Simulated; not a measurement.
# Co2As2, PBE +U: a self-consistent calculation at fixed positions

Program: an electronic-structure code (development build), plane waves with its own PAW datasets. The cell is a known structure type with other elements put in, at an estimated volume. It was generated, and needn't be a real material.

## Input

Lengths are in Å, energies in eV and positions fractional. Keys for the starting density, mixing and convergence are left out.

```yaml
crystal:
  lattice:
    - [2.53345864, 2.53345864, 0.0]
    - [-2.53345864, 2.53345864, 0.0]
    - [0.0, 0.0, 5.06691727]
  atoms:
    - { symbol: Co, position: [0.0, 0.0, 0.0], spin: 3.0 }
    - { symbol: Co, position: [0.5, 0.5, 0.5], spin: 3.0 }
    - { symbol: As, position: [0.0, 0.0, 0.5] }
    - { symbol: As, position: [0.5, 0.5, 0.0] }
kpoints:
  mp_grid: { grid: [5, 5, 4], shift: [0.0, 0.0, 0.5] }
magnetization:
  spin_polarized: true
scf:
  occupations: { method: gaussian, width: 0.0122 }
hamiltonian:
  pseudopotentials: { kind: paw }
  xc: pbe
  hubbard:
    sites: [{ species: Co, l: d, u_eff: 5.73 }]
    projectors: all-electron-ortho-atomic
basis:
  ecutwfc: 420
```

## Result

- Free energy: -19958.5828 eV per cell, -4989.6457 eV per atom (its zero depends on the PAW datasets)
- Energy extrapolated to zero smearing: -19958.5825 eV per cell
- Valence electrons: 64
- k-points at the start of the run: 50 (the crystal's symmetry wasn't imposed)
- Spin: collinear
- Total spin moment of the cell: about 3.6 μB

Electrons near each atom are the smooth valence density's integral over a sphere (radii in Å: Co 1.39, As 1.40). The spheres may overlap, only waves up to 11 Å⁻¹ are summed, and the values aren't ionic charges. The spin moments are the program's own, from other spheres that don't overlap.

| Atom | Electrons | Spin moment, μB |
|---|---|---|
| Co 1 | 16.50 | 1.92 |
| Co 2 | 16.50 | 1.92 |
| As 3 | 14.13 | -0.12 |
| As 4 | 14.13 | -0.12 |

Long-wave Fourier components of the smooth valence density, as the integral over the cell of the density times exp(-iG·r), in electrons:

| h k l | d, Å | Re | Im |
|---|---|---|---|
| 0 1 1 | 2.925 | 5.10 | 0.00 |
| 0 1 -1 | 2.925 | 5.10 | 0.00 |
| 1 0 1 | 2.925 | 5.10 | 0.00 |
| 1 0 -1 | 2.925 | 5.10 | 0.00 |
| 1 1 0 | 2.534 | 40.4 | 0.00 |
| 1 -1 0 | 2.534 | 40.4 | 0.00 |
| 0 0 2 | 2.534 | 40.6 | 0.00 |
| 1 1 1 | 2.266 | 0.10 | 0.00 |
| 1 1 -1 | 2.266 | 0.10 | 0.00 |
| 1 -1 1 | 2.266 | -0.10 | 0.00 |
| 1 -1 -1 | 2.266 | -0.10 | 0.00 |
| 0 2 0 | 1.791 | 30.1 | 0.00 |
| 2 0 0 | 1.791 | 30.1 | 0.00 |
| 1 1 2 | 1.791 | 30.1 | 0.00 |

A later search on this cell and these settings reached a state 1.1 meV per atom lower, so the state above isn't the ground state.
